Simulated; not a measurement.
# Cu4Sc, r2SCAN: a self-consistent calculation at fixed positions

Program: an electronic-structure code (development build), plane waves with its own PAW datasets. The cell is a known structure type with other elements put in, then strained and with its atoms displaced. It was generated, and needn't be a real material.

## Input

Lengths are in Å, energies in eV and positions fractional. Keys for the starting density, mixing and convergence are left out.

```yaml
crystal:
  lattice:
    - [-0.00733, -0.049266, 3.719352]
    - [3.006175, -3.086329, 1.893557]
    - [3.037809, 3.110633, -1.905399]
  atoms:
    - { symbol: Cu, position: [0.431879, 0.770157, 0.553426] }
    - { symbol: Cu, position: [0.285122, 0.356249, 0.806577] }
    - { symbol: Cu, position: [0.69208, 0.190062, 0.457483] }
    - { symbol: Cu, position: [0.881878, 0.617966, 0.242164] }
    - { symbol: Sc, position: [0.029427, 0.025306, 0.05497] }
kpoints:
  mp_grid: { grid: [6, 4, 4], shift: [0.0, 0.0, 0.0] }
magnetization:
  spin_polarized: false
scf:
  occupations: { method: gaussian, width: 0.2537 }
  lower_state_search: "off"
hamiltonian:
  pseudopotentials: { kind: paw }
  xc: r2scan
basis:
  ecutwfc: 500
```

## Result

- Free energy: -28665.5054 eV per cell, -5733.1011 eV per atom (its zero depends on the PAW datasets)
- Energy extrapolated to zero smearing: -28665.4773 eV per cell
- Valence electrons: 87
- k-points at the start of the run: 52
- Spin: not polarised

Electrons near each atom are the smooth valence density's integral over a sphere (radii in Å: Cu 1.40, Sc 1.40). The spheres may overlap, only waves up to 11 Å⁻¹ are summed, and the values aren't ionic charges.

| Atom | Electrons |
|---|---|
| Cu 1 | 18.74 |
| Cu 2 | 18.60 |
| Cu 3 | 18.79 |
| Cu 4 | 18.70 |
| Sc 5 | 9.81 |

Long-wave Fourier components of the smooth valence density, as its integral over the cell times exp(-iG·r), in electrons:

| h k l | d, Å | Re | Im |
|---|---|---|---|
| 0 0 1 | 4.326 | -17.4 | -2.71 |
| 0 1 0 | 4.292 | -6.24 | -2.08 |
| 1 1 -1 | 3.219 | -8.81 | 3.19 |
| 1 0 -1 | 3.172 | -5.64 | 6.05 |
| 1 1 0 | 3.162 | -2.71 | 5.17 |
| 1 0 0 | 3.145 | -4.75 | 2.07 |
| 0 1 -1 | 3.073 | -16.8 | -4.44 |
| 0 1 1 | 3.022 | 7.21 | -5.73 |
| 1 1 -2 | 2.237 | 51.0 | -6.23 |
| 1 2 -1 | 2.224 | -2.13 | -1.43 |
| 1 0 -2 | 2.211 | -15.0 | 6.85 |
| 1 2 0 | 2.195 | 48.1 | -13.4 |
| 1 0 1 | 2.184 | 41.9 | -26.1 |
| 1 1 1 | 2.180 | -14.6 | 7.16 |

This state isn't known to be the ground state.
